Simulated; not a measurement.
# Ge6Mn6Sc, a composed functional +U: a self-consistent calculation at fixed positions

Program: an electronic-structure code (development build), plane waves with its own PAW datasets. The cell matches entry 1521310 of the Crystallography Open Database, at 0.990 times its volume per atom.

## Input

Lengths are in Å, energies in eV and positions fractional. Keys for the starting density, mixing and convergence are left out.

```yaml
crystal:
  lattice:
    - [5.144138, 0.0, 0.0]
    - [-2.572069, 4.454957, 0.0]
    - [0.0, 0.0, 8.049615]
  atoms:
    - { symbol: Ge, position: [0.0, 0.0, 0.166] }
    - { symbol: Ge, position: [0.0, 0.0, 0.834] }
    - { symbol: Mn, position: [0.5, 0.0, 0.252] }
    - { symbol: Mn, position: [0.5, 0.5, 0.252] }
    - { symbol: Mn, position: [0.0, 0.5, 0.252] }
    - { symbol: Mn, position: [0.0, 0.5, 0.748] }
    - { symbol: Mn, position: [0.5, 0.5, 0.748] }
    - { symbol: Mn, position: [0.5, 0.0, 0.748] }
    - { symbol: Sc, position: [0.0, 0.0, 0.5] }
    - { symbol: Ge, position: [0.3333, 0.6667, 0.0] }
    - { symbol: Ge, position: [0.6666, 0.3333, 0.0] }
    - { symbol: Ge, position: [0.3333, 0.6667, 0.5] }
    - { symbol: Ge, position: [0.6666, 0.3333, 0.5] }
kpoints:
  mp_grid: { grid: [4, 4, 3], shift: [0.0, 0.0, 0.5] }
magnetization:
  spin_polarized: false
scf:
  occupations: { method: fermi_dirac }
  lower_state_search: "off"
hamiltonian:
  pseudopotentials: { kind: paw }
  xc: { exchange: rpw86, correlation: lyp }
  hubbard:
    projectors: all-electron-ortho-atomic
    sites: [{ species: Mn, l: d, u_eff: 2.54 }]
basis:
  ecutwfc: 420
```

## Result

- Free energy: -51638.2877 eV per cell, -3972.1760 eV per atom (its zero depends on the PAW datasets)
- Energy extrapolated to zero smearing: -51638.0618 eV per cell
- Valence electrons: 185
- k-points at the start of the run: 14
- Spin: not polarised

Electrons near each atom are the smooth valence density's integral over a sphere (radii in Å: Ge 1.40, Mn 1.40, Sc 1.40). The spheres may overlap, only waves up to 11 Å⁻¹ are summed, and the values aren't ionic charges.

| Atom | Electrons |
|---|---|
| Ge 1 | 13.11 |
| Ge 2 | 13.11 |
| Mn 3 | 14.95 |
| Mn 4 | 14.95 |
| Mn 5 | 14.95 |
| Mn 6 | 14.95 |
| Mn 7 | 14.95 |
| Mn 8 | 14.95 |
| Sc 9 | 9.65 |
| Ge 10 | 13.17 |
| Ge 11 | 13.17 |
| Ge 12 | 13.36 |
| Ge 13 | 13.36 |

Eigenvalues of the Hubbard occupation matrices (for one spin):

- Mn 3 3d: 0.38 0.40 0.71 0.74 0.82
- Mn 4 3d: 0.38 0.40 0.71 0.74 0.82
- Mn 5 3d: 0.38 0.40 0.71 0.74 0.82
- Mn 6 3d: 0.38 0.40 0.71 0.74 0.82
- Mn 7 3d: 0.38 0.40 0.71 0.74 0.82
- Mn 8 3d: 0.38 0.40 0.71 0.74 0.82

Long-wave Fourier components of the smooth valence density, as its integral over the cell times exp(-iG·r), in electrons:

| h k l | d, Å | Re | Im |
|---|---|---|---|
| 0 0 1 | 8.050 | 2.16 | 0.00 |
| 0 1 0 | 4.455 | -16.8 | 0.00 |
| 1 0 0 | 4.455 | -16.9 | -0.01 |
| 1 -1 0 | 4.455 | -16.9 | -0.01 |
| 0 0 2 | 4.025 | -31.4 | 0.00 |
| 0 1 1 | 3.898 | 3.77 | 0.00 |
| 0 1 -1 | 3.898 | 3.77 | 0.00 |
| 1 0 1 | 3.898 | 3.77 | 0.00 |
| 1 0 -1 | 3.898 | 3.77 | 0.00 |
| 1 -1 1 | 3.898 | 3.77 | 0.00 |
| 1 -1 -1 | 3.898 | 3.77 | 0.00 |
| 0 1 2 | 2.986 | -1.71 | 0.00 |
| 0 1 -2 | 2.986 | -1.71 | 0.00 |
| 1 0 2 | 2.986 | -1.72 | -0.01 |

This state isn't known to be the ground state.
